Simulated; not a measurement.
# La2Pd2K2O6, a composed functional: a self-consistent calculation at fixed positions

Program: an electronic-structure code (development build), plane waves with its own PAW datasets. The cell is a slab in vacuum. It was generated, and needn't be a real material.

## Input

Lengths are in Å, energies in eV and positions fractional. Keys for the starting density, mixing and convergence are left out.

```yaml
crystal:
  lattice:
    - [7.637799, 0.0, 0.0]
    - [-1.70897, 8.921291, 0.0]
    - [0.0, 0.0, 19.10407939]
  atoms:
    - { symbol: La, position: [0.943217, 0.775875, 0.44539832] }
    - { symbol: La, position: [0.087887, 0.390267, 0.46380976] }
    - { symbol: Pd, position: [0.247185, 0.078301, 0.46526067] }
    - { symbol: Pd, position: [0.776215, 0.074175, 0.46654258] }
    - { symbol: K, position: [0.585137, 0.357895, 0.47871113] }
    - { symbol: K, position: [0.460503, 0.797416, 0.44493115] }
    - { symbol: O, position: [0.907206, 0.547657, 0.54186537] }
    - { symbol: O, position: [0.197243, 0.86751, 0.5250834] }
    - { symbol: O, position: [0.816099, 0.209258, 0.53416384] }
    - { symbol: O, position: [0.246102, 0.200974, 0.55506885] }
    - { symbol: O, position: [0.735626, 0.921013, 0.53387639] }
    - { symbol: O, position: [0.327653, 0.552059, 0.54363111] }
kpoints:
  mp_grid: { grid: [3, 2, 1], shift: [0.0, 0.5, 0.0] }
magnetization:
  spin_polarized: false
scf:
  occupations: { method: fermi_dirac }
  lower_state_search: "off"
hamiltonian:
  pseudopotentials: { kind: paw }
  xc: { exchange: { slater: 0.69, rpbe: 0.31 }, correlation: lyp }
efield:
  axis: 3
  dipole_correction: true
basis:
  ecutwfc: 420
```

## Result

- Free energy: -32170.8588 eV per cell, -2680.9049 eV per atom (its zero depends on the PAW datasets)
- Energy extrapolated to zero smearing: -32170.6518 eV per cell
- Valence electrons: 112
- k-points at the start of the run: 3
- Spin: not polarised

Electrons near each atom are the smooth valence density's integral over a sphere (radii in Å: La 1.40, Pd 1.40, K 1.40, O 0.95). The spheres may overlap, only waves up to 11 Å⁻¹ are summed, and the values aren't ionic charges.

| Atom | Electrons |
|---|---|
| La 1 | 8.10 |
| La 2 | 8.07 |
| Pd 3 | 17.09 |
| Pd 4 | 17.80 |
| K 5 | 7.83 |
| K 6 | 7.85 |
| O 7 | 5.29 |
| O 8 | 5.32 |
| O 9 | 5.51 |
| O 10 | 5.27 |
| O 11 | 5.41 |
| O 12 | 5.24 |

Long-wave Fourier components of the smooth valence density, as its integral over the cell times exp(-iG·r), in electrons:

| h k l | d, Å | Re | Im |
|---|---|---|---|
| 0 0 1 | 19.104 | -107 | -8.45 |
| 0 0 2 | 9.552 | 92.5 | 14.9 |
| 0 1 0 | 8.921 | 23.0 | -11.5 |
| 0 1 1 | 8.083 | -21.3 | 5.66 |
| 0 1 -1 | 8.083 | -23.1 | 17.4 |
| 1 0 0 | 7.501 | 10.5 | -1.99 |
| 1 0 1 | 6.982 | -9.11 | 1.39 |
| 1 0 -1 | 6.982 | -10.6 | 1.95 |
| 0 1 2 | 6.520 | 18.9 | -0.63 |
| 0 1 -2 | 6.520 | 21.0 | -22.7 |
| 0 0 3 | 6.368 | -72.4 | -18.3 |
| 1 -1 0 | 6.361 | -0.61 | 4.30 |
| 1 -1 1 | 6.035 | 0.56 | -4.07 |
| 1 -1 -1 | 6.035 | 1.00 | -4.01 |

This state isn't known to be the ground state.
